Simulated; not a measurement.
# Zn2ReBi2O8, BLYP: a self-consistent calculation at fixed positions

Program: an electronic-structure code (development build), plane waves with its own PAW datasets. The cell is a known structure type with other elements put in, at an estimated volume. It was generated, and needn't be a real material.

## Input

Lengths are in Å, energies in eV and positions fractional. Keys for the starting density, mixing and convergence are left out.

```yaml
crystal:
  lattice:
    - [5.380445, 0.0, 0.0]
    - [0.497728, 7.11779, 0.0]
    - [-2.143954, -1.862712, 4.829177]
  atoms:
    - { symbol: Zn, position: [0.2332, 0.1855, 0.742] }
    - { symbol: Zn, position: [0.7668, 0.8145, 0.258] }
    - { symbol: Re, position: [0.5, 0.5, 0.5] }
    - { symbol: Bi, position: [0.8607, 0.2785, 0.136] }
    - { symbol: Bi, position: [0.1393, 0.7215, 0.864] }
    - { symbol: O, position: [0.18, 0.342, 0.123] }
    - { symbol: O, position: [0.82, 0.658, 0.877] }
    - { symbol: O, position: [0.892, 0.116, 0.339] }
    - { symbol: O, position: [0.108, 0.884, 0.661] }
    - { symbol: O, position: [0.65, 0.163, 0.755] }
    - { symbol: O, position: [0.35, 0.837, 0.245] }
    - { symbol: O, position: [0.748, 0.527, 0.283] }
    - { symbol: O, position: [0.252, 0.473, 0.717] }
kpoints:
  mp_grid: { grid: [4, 3, 4], shift: [0.5, 0.5, 0.5] }
magnetization:
  spin_polarized: false
scf:
  occupations: { method: fermi_dirac }
  lower_state_search: "off"
hamiltonian:
  pseudopotentials: { kind: paw }
  xc: blyp
basis:
  ecutwfc: 420
```

## Result

- Free energy: -46937.8813 eV per cell, -3610.6063 eV per atom (its zero depends on the PAW datasets)
- Energy extrapolated to zero smearing: -46937.6888 eV per cell
- Valence electrons: 117
- k-points at the start of the run: 24
- Spin: not polarised

Electrons near each atom are the smooth valence density's integral over a sphere (radii in Å: Zn 1.40, Re 1.40, Bi 1.40, O 0.95). The spheres may overlap, only waves up to 11 Å⁻¹ are summed, and the values aren't ionic charges.

| Atom | Electrons |
|---|---|
| Zn 1 | 11.14 |
| Zn 2 | 11.14 |
| Re 3 | 13.35 |
| Bi 4 | 14.19 |
| Bi 5 | 14.19 |
| O 6 | 5.83 |
| O 7 | 5.83 |
| O 8 | 5.75 |
| O 9 | 5.75 |
| O 10 | 5.66 |
| O 11 | 5.66 |
| O 12 | 5.83 |
| O 13 | 5.83 |

Long-wave Fourier components of the smooth valence density, as its integral over the cell times exp(-iG·r), in electrons:

| h k l | d, Å | Re | Im |
|---|---|---|---|
| 0 1 0 | 6.641 | -11.7 | 0.00 |
| 1 0 0 | 4.956 | 11.4 | 0.00 |
| 0 0 1 | 4.829 | 1.96 | 0.00 |
| 0 1 -1 | 4.816 | 1.52 | 0.00 |
| 1 0 -1 | 4.407 | -14.0 | 0.00 |
| 1 1 -1 | 4.208 | 7.93 | 0.00 |
| 1 -1 0 | 4.129 | 9.72 | 0.00 |
| 1 1 0 | 3.831 | 8.68 | 0.00 |
| 0 1 1 | 3.371 | 3.34 | 0.00 |
| 0 2 -1 | 3.358 | -45.0 | 0.00 |
| 0 2 0 | 3.320 | -17.4 | 0.00 |
| 1 -1 -1 | 3.299 | -33.9 | 0.00 |
| 1 2 -1 | 3.060 | 10.3 | 0.00 |
| 1 -1 1 | 2.999 | -0.13 | 0.00 |

This state isn't known to be the ground state.
